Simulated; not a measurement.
# Au2Te8Cu2, r2SCAN: a self-consistent calculation at fixed positions

Program: an electronic-structure code (development build), plane waves with its own PAW datasets. The cell is a slab in vacuum. It was generated, and needn't be a real material.

## Input

Lengths are in Å, energies in eV and positions fractional. Keys for the starting density, mixing and convergence are left out.

```yaml
crystal:
  lattice:
    - [8.219124, 0.0, 0.0]
    - [0.031899, 8.811779, 0.0]
    - [0.0, 0.0, 20.72207351]
  atoms:
    - { symbol: Au, position: [0.993431, 0.017083, 0.45064087] }
    - { symbol: Au, position: [0.512042, 0.998339, 0.43411384] }
    - { symbol: Te, position: [0.264797, 0.62518, 0.57974433] }
    - { symbol: Te, position: [0.736085, 0.347469, 0.5411251] }
    - { symbol: Te, position: [0.974941, 0.687774, 0.41920491] }
    - { symbol: Te, position: [0.480548, 0.280134, 0.45977238] }
    - { symbol: Te, position: [0.990714, 0.306678, 0.46091885] }
    - { symbol: Te, position: [0.467644, 0.704419, 0.41019061] }
    - { symbol: Cu, position: [0.255732, 0.298694, 0.54325158] }
    - { symbol: Cu, position: [0.771176, 0.643336, 0.55248296] }
    - { symbol: Te, position: [0.260816, 0.027911, 0.58980939] }
    - { symbol: Te, position: [0.772365, 0.903031, 0.53164611] }
kpoints:
  mp_grid: { grid: [3, 2, 1], shift: [0.5, 0.0, 0.0] }
magnetization:
  spin_polarized: false
scf:
  occupations: { method: methfessel_paxton, width: 0.0104 }
  lower_state_search: "off"
hamiltonian:
  pseudopotentials: { kind: paw }
  xc: r2scan
efield:
  axis: 3
  dipole_correction: true
basis:
  ecutwfc: 500
```

## Result

- Free energy: -95540.7237 eV per cell, -7961.7270 eV per atom (its zero depends on the PAW datasets)
- Energy extrapolated to zero smearing: -95540.7234 eV per cell
- Valence electrons: 204
- k-points at the start of the run: 4
- Spin: not polarised

Electrons near each atom are the smooth valence density's integral over a sphere (radii in Å: Au 1.40, Te 1.40, Cu 1.40). The spheres may overlap, only waves up to 11 Å⁻¹ are summed, and the values aren't ionic charges.

| Atom | Electrons |
|---|---|
| Au 1 | 17.81 |
| Au 2 | 17.81 |
| Te 3 | 13.84 |
| Te 4 | 14.08 |
| Te 5 | 13.86 |
| Te 6 | 14.13 |
| Te 7 | 14.11 |
| Te 8 | 13.89 |
| Cu 9 | 18.33 |
| Cu 10 | 18.39 |
| Te 11 | 13.92 |
| Te 12 | 14.03 |

Long-wave Fourier components of the smooth valence density, as the integral over the cell of the density times exp(-iG·r), in electrons:

| h k l | d, Å | Re | Im |
|---|---|---|---|
| 0 0 1 | 20.722 | -187 | -2.83 |
| 0 0 2 | 10.361 | 140 | 4.26 |
| 0 1 0 | 8.812 | 8.82 | -0.85 |
| 1 0 0 | 8.219 | 0.37 | 0.03 |
| 0 1 1 | 8.109 | -3.23 | -3.17 |
| 0 1 -1 | 8.109 | -12.3 | 12.4 |
| 1 0 1 | 7.640 | 5.75 | -1.12 |
| 1 0 -1 | 7.640 | -9.06 | -4.98 |
| 0 0 3 | 6.907 | -78.7 | -3.44 |
| 0 1 2 | 6.713 | -1.09 | 1.54 |
| 0 1 -2 | 6.713 | 11.1 | -29.7 |
| 1 0 2 | 6.439 | -6.02 | 7.83 |
| 1 0 -2 | 6.439 | 15.8 | 13.3 |
| 1 1 0 | 6.021 | -22.5 | -2.18 |

This state isn't known to be the ground state.
